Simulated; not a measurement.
# S8Mg2Sc4, a composed functional: a self-consistent calculation at fixed positions

Program: an electronic-structure code (development build), plane waves with its own PAW datasets. The cell matches entry 1536490 of the Crystallography Open Database, at 1.036 times its volume per atom.

## Input

Lengths are in Å, energies in eV and positions fractional. Keys for the starting density, mixing and convergence are left out.

```yaml
crystal:
  lattice:
    - [0.0, 5.376002, 5.376002]
    - [5.376002, 0.0, 5.376002]
    - [5.376002, 5.376002, 0.0]
  atoms:
    - { symbol: S, position: [0.383, 0.383, 0.383] }
    - { symbol: S, position: [0.399, 0.867, 0.867] }
    - { symbol: S, position: [0.383, 0.383, 0.851] }
    - { symbol: S, position: [0.867, 0.399, 0.867] }
    - { symbol: S, position: [0.851, 0.383, 0.383] }
    - { symbol: S, position: [0.867, 0.867, 0.867] }
    - { symbol: S, position: [0.383, 0.851, 0.383] }
    - { symbol: S, position: [0.867, 0.867, 0.399] }
    - { symbol: Mg, position: [0.0, 0.0, 0.0] }
    - { symbol: Mg, position: [0.25, 0.25, 0.25] }
    - { symbol: Sc, position: [0.625, 0.625, 0.625] }
    - { symbol: Sc, position: [0.125, 0.625, 0.625] }
    - { symbol: Sc, position: [0.625, 0.625, 0.125] }
    - { symbol: Sc, position: [0.625, 0.125, 0.625] }
kpoints:
  mp_grid: { grid: [3, 3, 3], shift: [0.0, 0.0, 0.0] }
magnetization:
  spin_polarized: false
scf:
  occupations: { method: fermi_dirac, width: 0.0165 }
  lower_state_search: "off"
hamiltonian:
  pseudopotentials: { kind: paw }
  xc:
    exchange: { pbe: { weight: 1.0, kappa: 0.915, mu: 0.2296 } }
    correlation: pbe
basis:
  ecutwfc: 420
```

## Result

- Free energy: -19674.8859 eV per cell, -1405.3490 eV per atom (its zero depends on the PAW datasets)
- Energy extrapolated to zero smearing: -19674.8859 eV per cell
- Valence electrons: 112
- k-points at the start of the run: 4
- Spin: not polarised

Electrons near each atom are the smooth valence density's integral over a sphere (radii in Å: S 1.32, Mg 1.40, Sc 1.40). The spheres may overlap, only waves up to 11 Å⁻¹ are summed, and the values aren't ionic charges.

| Atom | Electrons |
|---|---|
| S 1 | 5.43 |
| S 2 | 5.43 |
| S 3 | 5.43 |
| S 4 | 5.43 |
| S 5 | 5.43 |
| S 6 | 5.43 |
| S 7 | 5.43 |
| S 8 | 5.43 |
| Mg 9 | 8.98 |
| Mg 10 | 8.98 |
| Sc 11 | 9.51 |
| Sc 12 | 9.51 |
| Sc 13 | 9.51 |
| Sc 14 | 9.51 |

Long-wave Fourier components of the smooth valence density, as its integral over the cell times exp(-iG·r), in electrons:

| h k l | d, Å | Re | Im |
|---|---|---|---|
| 0 0 1 | 6.208 | -6.40 | 6.40 |
| 0 1 0 | 6.208 | -6.40 | 6.40 |
| 1 0 0 | 6.208 | -6.40 | 6.40 |
| 1 1 1 | 6.208 | -6.40 | -6.40 |
| 0 1 -1 | 3.801 | 15.7 | 0.00 |
| 1 0 -1 | 3.801 | 15.7 | 0.00 |
| 1 1 2 | 3.801 | 15.7 | 0.00 |
| 1 2 1 | 3.801 | 15.7 | 0.00 |
| 1 -1 0 | 3.801 | 15.7 | 0.00 |
| 2 1 1 | 3.801 | 15.7 | 0.00 |
| 1 1 -1 | 3.242 | 16.3 | -16.3 |
| 1 2 0 | 3.242 | 16.3 | 16.3 |
| 2 1 0 | 3.242 | 16.3 | 16.3 |
| 2 2 1 | 3.242 | 16.3 | -16.3 |

This state isn't known to be the ground state.
